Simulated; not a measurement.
# GeRbI3, a composed functional: a self-consistent calculation at fixed positions

Program: an electronic-structure code (development build), plane waves with its own PAW datasets. The cell is disordered. It was generated, and needn't be a real material.

## Input

Lengths are in Å, energies in eV and positions fractional. Keys for the starting density, mixing and convergence are left out.

```yaml
crystal:
  lattice:
    - [6.055076, 0.903075, 0.789529]
    - [0.519269, 5.680153, 0.804209]
    - [-0.084668, 1.456076, 6.582453]
  atoms:
    - { symbol: Ge, position: [0.19969, 0.771879, 0.786321] }
    - { symbol: Rb, position: [0.39728, 0.062445, 0.109413] }
    - { symbol: I, position: [0.777093, 0.489617, 0.735221] }
    - { symbol: I, position: [0.29011, 0.422648, 0.504646] }
    - { symbol: I, position: [0.808835, 0.085364, 0.477517] }
kpoints:
  mp_grid: { grid: [3, 4, 3], shift: [0.0, 0.0, 0.0] }
magnetization:
  spin_polarized: false
scf:
  occupations: { method: fermi_dirac }
  lower_state_search: "off"
hamiltonian:
  pseudopotentials: { kind: paw }
  xc: { exchange: { pbe: 0.51, rpw86: 0.49 }, correlation: lyp }
basis:
  ecutwfc: 420
```

## Result

- Free energy: -30199.8782 eV per cell, -6039.9756 eV per atom (its zero depends on the PAW datasets)
- Energy extrapolated to zero smearing: -30199.8421 eV per cell
- Valence electrons: 74
- k-points at the start of the run: 19
- Spin: not polarised

Electrons near each atom are the smooth valence density's integral over a sphere (radii in Å: Ge 1.40, Rb 1.40, I 1.40). The spheres may overlap, only waves up to 11 Å⁻¹ are summed, and the values aren't ionic charges.

| Atom | Electrons |
|---|---|
| Ge 1 | 12.31 |
| Rb 2 | 7.42 |
| I 3 | 15.04 |
| I 4 | 15.07 |
| I 5 | 15.07 |

Long-wave Fourier components of the smooth valence density, as the integral over the cell of the density times exp(-iG·r), in electrons:

| h k l | d, Å | Re | Im |
|---|---|---|---|
| 0 0 1 | 6.308 | -22.7 | 20.7 |
| 1 0 0 | 5.964 | 2.43 | -1.87 |
| 0 1 0 | 5.272 | -6.73 | -5.41 |
| 0 1 1 | 4.908 | -6.23 | -3.66 |
| 1 0 1 | 4.476 | -7.14 | 2.04 |
| 1 1 0 | 4.457 | 11.4 | 8.30 |
| 1 1 1 | 4.362 | 1.87 | -8.58 |
| 1 0 -1 | 4.204 | -2.00 | -13.2 |
| 1 -1 0 | 3.585 | -8.78 | -0.13 |
| 0 1 -1 | 3.520 | 16.3 | 26.6 |
| 1 -1 -1 | 3.396 | -23.3 | -13.0 |
| 0 1 2 | 3.205 | 4.45 | -17.2 |
| 1 1 -1 | 3.188 | -15.5 | -26.2 |
| 0 0 2 | 3.154 | 2.30 | 0.50 |

This state isn't known to be the ground state.
